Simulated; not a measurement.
# Ni2As2Te2, a composed functional: a self-consistent calculation at fixed positions

Program: an electronic-structure code (development build), plane waves with its own PAW datasets. The cell is a known structure type with other elements put in, at an estimated volume. It was generated, and needn't be a real material.

## Input

Lengths are in Å, energies in eV and positions fractional. Keys for the starting density, mixing and convergence are left out.

```yaml
crystal:
  lattice:
    - [0.0, 5.16225041, 0.0]
    - [3.51388283, 0.0, 0.0]
    - [1.75694142, 2.58112571, -6.29115732]
  atoms:
    - { symbol: Ni, position: [0.11847, 0.61847, 0.76306] }
    - { symbol: Ni, position: [0.88153, 0.38153, 0.23694] }
    - { symbol: As, position: [0.25672, 0.0, 0.0] }
    - { symbol: As, position: [0.74328, 0.0, 0.0] }
    - { symbol: Te, position: [0.29073, 0.29073, 0.41854] }
    - { symbol: Te, position: [0.70927, 0.70927, 0.58146] }
kpoints:
  mp_grid: { grid: [4, 5, 3], shift: [0.5, 0.5, 0.5] }
magnetization:
  spin_polarized: false
scf:
  occupations: { method: gaussian, width: 0.0234 }
  lower_state_search: "off"
hamiltonian:
  pseudopotentials: { kind: paw }
  xc: { exchange: pbe, correlation: pbe }
basis:
  ecutwfc: 420
```

## Result

- Free energy: -35351.0022 eV per cell, -5891.8337 eV per atom (its zero depends on the PAW datasets)
- Energy extrapolated to zero smearing: -35351.0009 eV per cell
- Valence electrons: 98
- k-points at the start of the run: 30
- Spin: not polarised

Electrons near each atom are the smooth valence density's integral over a sphere (radii in Å: Ni 1.38, As 1.40, Te 1.40). The spheres may overlap, only waves up to 11 Å⁻¹ are summed, and the values aren't ionic charges.

| Atom | Electrons |
|---|---|
| Ni 1 | 17.48 |
| Ni 2 | 17.48 |
| As 3 | 14.00 |
| As 4 | 14.00 |
| Te 5 | 13.99 |
| Te 6 | 13.99 |

Long-wave Fourier components of the smooth valence density, as its integral over the cell times exp(-iG·r), in electrons:

| h k l | d, Å | Re | Im |
|---|---|---|---|
| 0 0 1 | 6.291 | 5.53 | 0.00 |
| 1 0 0 | 4.776 | 16.0 | 0.00 |
| 1 0 1 | 4.776 | 16.0 | 0.00 |
| 0 1 0 | 3.384 | -4.77 | 0.00 |
| 0 1 1 | 3.384 | -4.77 | 0.00 |
| 1 0 2 | 3.255 | -4.40 | 0.00 |
| 1 0 -1 | 3.255 | -4.39 | 0.00 |
| 0 0 2 | 3.146 | 3.24 | 0.00 |
| 1 -1 0 | 2.905 | -9.44 | 0.00 |
| 1 1 1 | 2.905 | -9.45 | 0.00 |
| 0 1 -1 | 2.693 | 46.1 | 0.00 |
| 0 1 2 | 2.693 | 46.1 | 0.00 |
| 1 1 0 | 2.637 | -17.3 | 0.00 |
| 1 1 2 | 2.637 | -17.3 | 0.00 |

This state isn't known to be the ground state.
